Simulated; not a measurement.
# Se2W2Hf2, r2SCAN: a self-consistent calculation at fixed positions

Program: an electronic-structure code (development build), plane waves with its own PAW datasets. The cell is a known structure type with other elements put in, at an estimated volume. It was generated, and needn't be a real material.

## Input

Lengths are in Å, energies in eV and positions fractional. Keys for the starting density, mixing and convergence are left out.

```yaml
crystal:
  lattice:
    - [3.639554, 0.0, 0.0]
    - [0.0, 3.639554, 0.0]
    - [0.0, 0.0, 8.087898]
  atoms:
    - { symbol: Se, position: [0.0, 0.5, 0.618] }
    - { symbol: Se, position: [0.5, 0.0, 0.382] }
    - { symbol: W, position: [0.0, 0.0, 0.0] }
    - { symbol: W, position: [0.5, 0.5, 0.0] }
    - { symbol: Hf, position: [0.0, 0.5, 0.267] }
    - { symbol: Hf, position: [0.5, 0.0, 0.733] }
kpoints:
  mp_grid: { grid: [5, 5, 3], shift: [0.0, 0.0, 0.5] }
magnetization:
  spin_polarized: false
scf:
  occupations: { method: methfessel_paxton, width: 0.1205 }
  lower_state_search: "off"
hamiltonian:
  pseudopotentials: { kind: paw }
  xc: r2scan
basis:
  ecutwfc: 500
```

## Result

- Free energy: -63218.1241 eV per cell, -10536.3540 eV per atom (its zero depends on the PAW datasets)
- Energy extrapolated to zero smearing: -63218.1247 eV per cell
- Valence electrons: 112
- k-points at the start of the run: 12
- Spin: not polarised

Electrons near each atom are the smooth valence density's integral over a sphere (radii in Å: Se 1.40, W 1.40, Hf 1.40). The spheres may overlap, only waves up to 11 Å⁻¹ are summed, and the values aren't ionic charges.

| Atom | Electrons |
|---|---|
| Se 1 | 15.32 |
| Se 2 | 15.32 |
| W 3 | 12.96 |
| W 4 | 12.96 |
| Hf 5 | 24.16 |
| Hf 6 | 24.16 |

Long-wave Fourier components of the smooth valence density, as its integral over the cell times exp(-iG·r), in electrons:

| h k l | d, Å | Re | Im |
|---|---|---|---|
| 0 0 1 | 8.088 | -1.86 | 0.00 |
| 0 0 2 | 4.044 | -18.2 | 0.00 |
| 0 1 1 | 3.319 | 0.00 | 21.2 |
| 0 1 -1 | 3.319 | 0.00 | -21.2 |
| 1 0 1 | 3.319 | 0.00 | -21.2 |
| 1 0 -1 | 3.319 | 0.00 | 21.2 |
| 0 1 2 | 2.705 | 0.00 | 13.5 |
| 0 1 -2 | 2.705 | 0.00 | -13.5 |
| 1 0 2 | 2.705 | 0.00 | -13.5 |
| 1 0 -2 | 2.705 | 0.00 | 13.5 |
| 0 0 3 | 2.696 | 35.3 | 0.00 |
| 1 1 0 | 2.574 | -38.6 | 0.00 |
| 1 -1 0 | 2.574 | -38.6 | 0.00 |
| 1 1 1 | 2.452 | 28.4 | 0.00 |

This state isn't known to be the ground state.
